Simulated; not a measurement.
# GaSb, a composed functional: a self-consistent calculation at fixed positions

Program: an electronic-structure code (development build), plane waves with its own PAW datasets. The cell is strained, with displaced atoms. It was generated, and needn't be a real material.

## Input

Lengths are in Å, energies in eV and positions fractional. Keys for the starting density, mixing and convergence are left out.

```yaml
crystal:
  lattice:
    - [0.019664, 3.109354, 3.10509]
    - [3.077134, 0.020447, 3.104306]
    - [3.074089, 3.105526, 0.023492]
  atoms:
    - { symbol: Ga, position: [0.005598, 0.991115, 0.991706] }
    - { symbol: Sb, position: [0.28125, 0.232374, 0.238614] }
kpoints:
  mp_grid: { grid: [3, 3, 3], shift: [0, 0, 0] }
magnetization:
  spin_polarized: false
scf:
  occupations: { method: gaussian, width: 0.1077 }
hamiltonian:
  pseudopotentials: { kind: paw }
  xc: { exchange: pbesol, correlation: pbesol, exx: { coeff: 0.444 } }
basis:
  ecutwfc: 420
```

## Result

The hybrid ran on the mesh above. Its free energy and density were then corrected to a 5×5×5 mesh, by adding the change that a PBEsol run showed between the two meshes.

- Free energy: -10217.4381 eV per cell, -5108.7190 eV per atom (its zero depends on the PAW datasets)
- Valence electrons: 28
- k-points at the start of the run: 14
- Spin: not polarised

Electrons near each atom are the smooth valence density's integral over a sphere (radii in Å: Ga 1.40, Sb 1.40). The spheres may overlap, only waves up to 11 Å⁻¹ are summed, and the values aren't ionic charges.

| Atom | Electrons |
|---|---|
| Ga 1 | 12.00 |
| Sb 2 | 13.18 |

Long-wave Fourier components of the smooth valence density, as its integral over the cell times exp(-iG·r), in electrons:

| h k l | d, Å | Re | Im |
|---|---|---|---|
| 1 1 1 | 3.587 | 10.0 | 10.9 |
| 1 0 0 | 3.557 | 7.89 | -10.3 |
| 0 1 0 | 3.556 | 11.0 | -9.49 |
| 0 0 1 | 3.551 | 10.6 | -9.56 |
| 1 0 1 | 3.097 | 0.15 | 1.28 |
| 1 1 0 | 3.093 | 0.12 | 0.97 |
| 0 1 1 | 3.066 | 0.21 | -0.64 |
| 2 1 1 | 2.197 | 13.8 | -1.06 |
| 1 2 1 | 2.185 | 13.8 | 1.58 |
| 1 1 2 | 2.185 | 13.8 | 1.30 |
| 0 1 -1 | 2.180 | 13.9 | 0.28 |
| 1 -1 0 | 2.173 | 13.5 | -2.60 |
| 1 0 -1 | 2.169 | 13.5 | -2.33 |
| 2 1 2 | 1.874 | 5.77 | -4.65 |

This state isn't known to be the ground state.
